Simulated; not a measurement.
# O6KClAs4, a composed functional: a self-consistent calculation at fixed positions

Program: an electronic-structure code (development build), plane waves with its own PAW datasets. The cell is strained, with displaced atoms. It was generated, and needn't be a real material.

## Input

Lengths are in Å, energies in eV and positions fractional. Keys for the starting density, mixing and convergence are left out.

```yaml
crystal:
  lattice:
    - [5.217168, -0.018271, -0.00317]
    - [-2.624407, 4.665793, -0.052445]
    - [-0.005361, -0.105485, 8.874264]
  atoms:
    - { symbol: O, position: [0.502789, 0.010412, 0.308135] }
    - { symbol: O, position: [0.505527, 0.503654, 0.310881] }
    - { symbol: O, position: [0.005246, 0.503354, 0.313256] }
    - { symbol: O, position: [0.003141, 0.507477, 0.689503] }
    - { symbol: O, position: [0.491676, 0.499255, 0.688717] }
    - { symbol: O, position: [0.495695, 0.992327, 0.687202] }
    - { symbol: K, position: [0.010406, 0.002327, 0.500353] }
    - { symbol: Cl, position: [0.991318, 0.986012, 0.997692] }
    - { symbol: As, position: [0.325289, 0.660209, 0.207861] }
    - { symbol: As, position: [0.660411, 0.321292, 0.198378] }
    - { symbol: As, position: [0.342219, 0.669382, 0.798259] }
    - { symbol: As, position: [0.663684, 0.334526, 0.791675] }
kpoints:
  mp_grid: { grid: [4, 4, 2], shift: [0.0, 0.0, 0.5] }
magnetization:
  spin_polarized: false
scf:
  occupations: { method: fermi_dirac }
  lower_state_search: "off"
hamiltonian:
  pseudopotentials: { kind: paw }
  xc: { exchange: { b88: 0.41, rpbe: 0.59 }, correlation: pbesol }
basis:
  ecutwfc: 420
```

## Result

- Free energy: -25534.5445 eV per cell, -2127.8787 eV per atom (its zero depends on the PAW datasets)
- Energy extrapolated to zero smearing: -25534.5445 eV per cell
- Valence electrons: 112
- k-points at the start of the run: 16
- Spin: not polarised

Electrons near each atom are the smooth valence density's integral over a sphere (radii in Å: O 0.95, K 1.40, Cl 1.28, As 1.40). The spheres may overlap, only waves up to 11 Å⁻¹ are summed, and the values aren't ionic charges.

| Atom | Electrons |
|---|---|
| O 1 | 5.80 |
| O 2 | 5.78 |
| O 3 | 5.81 |
| O 4 | 5.80 |
| O 5 | 5.84 |
| O 6 | 5.78 |
| K 7 | 7.78 |
| Cl 8 | 6.17 |
| As 9 | 15.18 |
| As 10 | 14.95 |
| As 11 | 15.16 |
| As 12 | 15.03 |

Long-wave Fourier components of the smooth valence density, as its integral over the cell times exp(-iG·r), in electrons:

| h k l | d, Å | Re | Im |
|---|---|---|---|
| 0 0 1 | 8.872 | 1.30 | 0.18 |
| 0 1 0 | 4.656 | -22.6 | 0.24 |
| 1 -1 0 | 4.565 | -22.7 | -0.30 |
| 1 0 0 | 4.538 | -23.5 | -0.88 |
| 0 0 2 | 4.436 | -50.6 | -0.45 |
| 0 1 -1 | 4.163 | -2.97 | 0.35 |
| 0 1 1 | 4.083 | -4.96 | -0.20 |
| 1 -1 1 | 4.076 | -4.18 | 1.18 |
| 1 0 -1 | 4.061 | -4.06 | 1.61 |
| 1 -1 -1 | 4.042 | -4.10 | -1.01 |
| 1 0 1 | 4.020 | -4.93 | 0.24 |
| 0 1 -2 | 3.250 | 34.3 | 0.41 |
| 1 -1 2 | 3.198 | 31.6 | 0.22 |
| 1 0 -2 | 3.192 | 32.6 | 0.33 |

This state isn't known to be the ground state.
